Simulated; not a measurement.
# Ni3Se2Pb2, LDA +U: a self-consistent calculation at fixed positions

Program: an electronic-structure code (development build), plane waves with its own PAW datasets. The cell is a slab in vacuum. It was generated, and needn't be a real material.

## Input

Lengths are in Å, energies in eV and positions fractional. Keys for the starting density, mixing and convergence are left out.

```yaml
crystal:
  lattice:
    - [5.790906, 0.0, 0.0]
    - [2.777172, -4.8175, 0.0]
    - [0.0, 0.0, 20.21785062]
  atoms:
    - { symbol: Ni, position: [0.954155, 0.937036, 0.43769713] }
    - { symbol: Ni, position: [0.994471, 0.360751, 0.42866823] }
    - { symbol: Ni, position: [0.406571, 0.911915, 0.42281857] }
    - { symbol: Se, position: [0.117726, 0.101823, 0.50112292] }
    - { symbol: Se, position: [0.485789, 0.4595, 0.57957944] }
    - { symbol: Pb, position: [0.463485, 0.437918, 0.42042056] }
    - { symbol: Pb, position: [0.811906, 0.762655, 0.54273697] }
kpoints:
  mp_grid: { grid: [4, 4, 1], shift: [0.5, 0.0, 0.0] }
magnetization:
  spin_polarized: false
scf:
  occupations: { method: methfessel_paxton, width: 0.0541 }
  lower_state_search: "off"
hamiltonian:
  pseudopotentials: { kind: paw }
  xc: lda
  hubbard:
    projectors: all-electron-ortho-atomic
    sites: [{ species: Ni, l: d, u_eff: 5.83 }]
efield:
  axis: 3
  dipole_correction: true
basis:
  ecutwfc: 420
```

## Result

- Free energy: -51279.5836 eV per cell, -7325.6548 eV per atom (its zero depends on the PAW datasets)
- Energy extrapolated to zero smearing: -51279.5829 eV per cell
- Valence electrons: 114
- k-points at the start of the run: 8
- Spin: not polarised

Electrons near each atom are the smooth valence density's integral over a sphere (radii in Å: Ni 1.38, Se 1.40, Pb 1.40). The spheres may overlap, only waves up to 11 Å⁻¹ are summed, and the values aren't ionic charges.

| Atom | Electrons |
|---|---|
| Ni 1 | 17.97 |
| Ni 2 | 18.17 |
| Ni 3 | 17.82 |
| Se 4 | 15.90 |
| Se 5 | 14.69 |
| Pb 6 | 11.98 |
| Pb 7 | 11.87 |

Eigenvalues of the Hubbard occupation matrices (for one spin):

- Ni 1 3d: 0.83 0.92 0.93 0.95 0.96
- Ni 2 3d: 0.82 0.92 0.94 0.94 0.96
- Ni 3 3d: 0.83 0.92 0.93 0.95 0.96

Long-wave Fourier components of the smooth valence density, as its integral over the cell times exp(-iG·r), in electrons:

| h k l | d, Å | Re | Im |
|---|---|---|---|
| 0 0 1 | 20.218 | -104 | -18.1 |
| 0 0 2 | 10.109 | 75.2 | 31.6 |
| 0 0 3 | 6.739 | -37.2 | -37.4 |
| 0 0 4 | 5.054 | -0.64 | 34.7 |
| 1 0 0 | 5.017 | 8.17 | -6.76 |
| 1 1 0 | 4.909 | 10.6 | -14.9 |
| 1 0 1 | 4.869 | -15.0 | -1.03 |
| 1 0 -1 | 4.869 | -4.46 | 13.1 |
| 0 1 0 | 4.817 | 6.95 | -2.69 |
| 1 1 1 | 4.771 | -17.8 | 16.4 |
| 1 1 -1 | 4.771 | -0.18 | 12.0 |
| 0 1 1 | 4.686 | -10.0 | -6.51 |
| 0 1 -1 | 4.686 | -6.03 | 11.3 |
| 1 0 2 | 4.494 | 22.9 | 8.75 |

This state isn't known to be the ground state.
